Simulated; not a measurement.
# K2Sb2O6, r2SCAN: a self-consistent calculation at fixed positions

Program: an electronic-structure code (development build), plane waves with its own PAW datasets. The cell is strained, with displaced atoms. It was generated, and needn't be a real material.

## Input

Lengths are in Å, energies in eV and positions fractional. Keys for the starting density, mixing and convergence are left out.

```yaml
crystal:
  lattice:
    - [1.839874, -4.751351, 0.182729]
    - [1.984685, -1.711984, -4.482279]
    - [4.988372, 5.129388, -0.157067]
  atoms:
    - { symbol: K, position: [0.719294, 0.652153, 0.068913] }
    - { symbol: K, position: [0.290338, 0.347099, 0.930255] }
    - { symbol: Sb, position: [0.305027, 0.850273, 0.473407] }
    - { symbol: Sb, position: [0.669814, 0.180542, 0.5134] }
    - { symbol: O, position: [0.753416, 0.767833, 0.655338] }
    - { symbol: O, position: [0.132295, 0.098092, 0.666545] }
    - { symbol: O, position: [0.427114, 0.47221, 0.656233] }
    - { symbol: O, position: [0.253141, 0.222611, 0.344704] }
    - { symbol: O, position: [0.855777, 0.906472, 0.345562] }
    - { symbol: O, position: [0.575939, 0.518717, 0.332634] }
kpoints:
  mp_grid: { grid: [5, 4, 3], shift: [0.5, 0.0, 0.5] }
magnetization:
  spin_polarized: false
scf:
  occupations: { method: fermi_dirac }
  lower_state_search: "off"
hamiltonian:
  pseudopotentials: { kind: paw }
  xc: r2scan
basis:
  ecutwfc: 500
```

## Result

- Free energy: -19493.8053 eV per cell, -1949.3805 eV per atom (its zero depends on the PAW datasets)
- Energy extrapolated to zero smearing: -19493.8053 eV per cell
- Valence electrons: 84
- k-points at the start of the run: 31
- Spin: not polarised

Electrons near each atom are the smooth valence density's integral over a sphere (radii in Å: K 1.40, Sb 1.40, O 0.95). The spheres may overlap, only waves up to 11 Å⁻¹ are summed, and the values aren't ionic charges.

| Atom | Electrons |
|---|---|
| K 1 | 7.92 |
| K 2 | 7.93 |
| Sb 3 | 13.75 |
| Sb 4 | 14.00 |
| O 5 | 5.75 |
| O 6 | 5.74 |
| O 7 | 5.72 |
| O 8 | 5.87 |
| O 9 | 5.76 |
| O 10 | 5.75 |

Long-wave Fourier components of the smooth valence density, as its integral over the cell times exp(-iG·r), in electrons:

| h k l | d, Å | Re | Im |
|---|---|---|---|
| 0 0 1 | 6.266 | -30.1 | -0.92 |
| 1 0 -1 | 4.558 | 2.54 | -0.37 |
| 0 1 0 | 4.553 | 3.21 | -1.49 |
| 0 1 1 | 4.268 | -13.2 | 0.62 |
| 1 1 0 | 4.190 | 2.89 | 0.11 |
| 1 0 0 | 4.068 | -14.1 | -0.24 |
| 1 1 -1 | 3.969 | -15.1 | 0.20 |
| 1 0 -2 | 3.394 | -19.0 | 0.39 |
| 0 1 -1 | 3.288 | -18.6 | 1.52 |
| 1 1 1 | 3.140 | -18.8 | -0.57 |
| 0 0 2 | 3.133 | 12.3 | 1.48 |
| 0 1 2 | 2.981 | 10.1 | 1.17 |
| 1 1 -2 | 2.876 | 8.87 | 0.53 |
| 1 0 1 | 2.844 | 9.61 | 0.89 |

This state isn't known to be the ground state.
